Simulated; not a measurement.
# RbCd, r2SCAN: a self-consistent calculation at fixed positions

Program: an electronic-structure code (development build), plane waves with its own PAW datasets. The system is an isolated atom, molecule or cluster in a periodic box.

## Input

Lengths are in Å, energies in eV and positions fractional. Keys for the starting density, mixing and convergence are left out.

```yaml
crystal:
  lattice:
    - [10.17236, 0.0, 0.0]
    - [0.0, 10.542352, 0.0]
    - [0.0, 0.0, 13.084633]
  atoms:
    - { symbol: Rb, position: [0.326439, 0.575794, 0.936673] }
    - { symbol: Cd, position: [0.307054, 0.74816, 0.140469] }
kpoints:
  mp_grid: { grid: [1, 1, 1], shift: [0.0, 0.0, 0.0] }
magnetization:
  spin_polarized: false
scf:
  occupations: { method: methfessel_paxton, width: 0.0698 }
  lower_state_search: "off"
hamiltonian:
  pseudopotentials: { kind: paw }
  xc: r2scan
basis:
  ecutwfc: 500
```

## Result

- Free energy: -11544.0910 eV per cell, -5772.0455 eV per atom (its zero depends on the PAW datasets)
- Energy extrapolated to zero smearing: -11544.0861 eV per cell
- Valence electrons: 29
- k-points at the start of the run: 1
- Spin: not polarised

Electrons near each atom are the smooth valence density's integral over a sphere (radii in Å: Rb 1.40, Cd 1.40). The spheres may overlap, only waves up to 11 Å⁻¹ are summed, and the values aren't ionic charges.

| Atom | Electrons |
|---|---|
| Rb 1 | 7.44 |
| Cd 2 | 18.64 |

Long-wave Fourier components of the smooth valence density, as its integral over the cell times exp(-iG·r), in electrons:

| h k l | d, Å | Re | Im |
|---|---|---|---|
| 0 0 1 | 13.085 | 20.1 | -11.8 |
| 0 1 0 | 10.542 | -7.45 | 23.0 |
| 1 0 0 | 10.172 | -10.5 | -25.2 |
| 0 1 1 | 8.209 | 6.71 | 12.7 |
| 0 1 -1 | 8.209 | -19.7 | 17.7 |
| 1 0 1 | 8.031 | -18.4 | -13.7 |
| 1 0 -1 | 8.031 | 3.50 | -21.1 |
| 1 1 0 | 7.320 | 23.5 | -2.02 |
| 1 -1 0 | 7.320 | -17.3 | 14.2 |
| 0 0 2 | 6.542 | 1.52 | -12.6 |
| 1 1 1 | 6.388 | 9.85 | -11.0 |
| 1 1 -1 | 6.388 | 22.6 | 10.8 |
| 1 -1 1 | 6.388 | -8.41 | 23.8 |
| 1 -1 -1 | 6.388 | -13.0 | -2.33 |

This state isn't known to be the ground state.
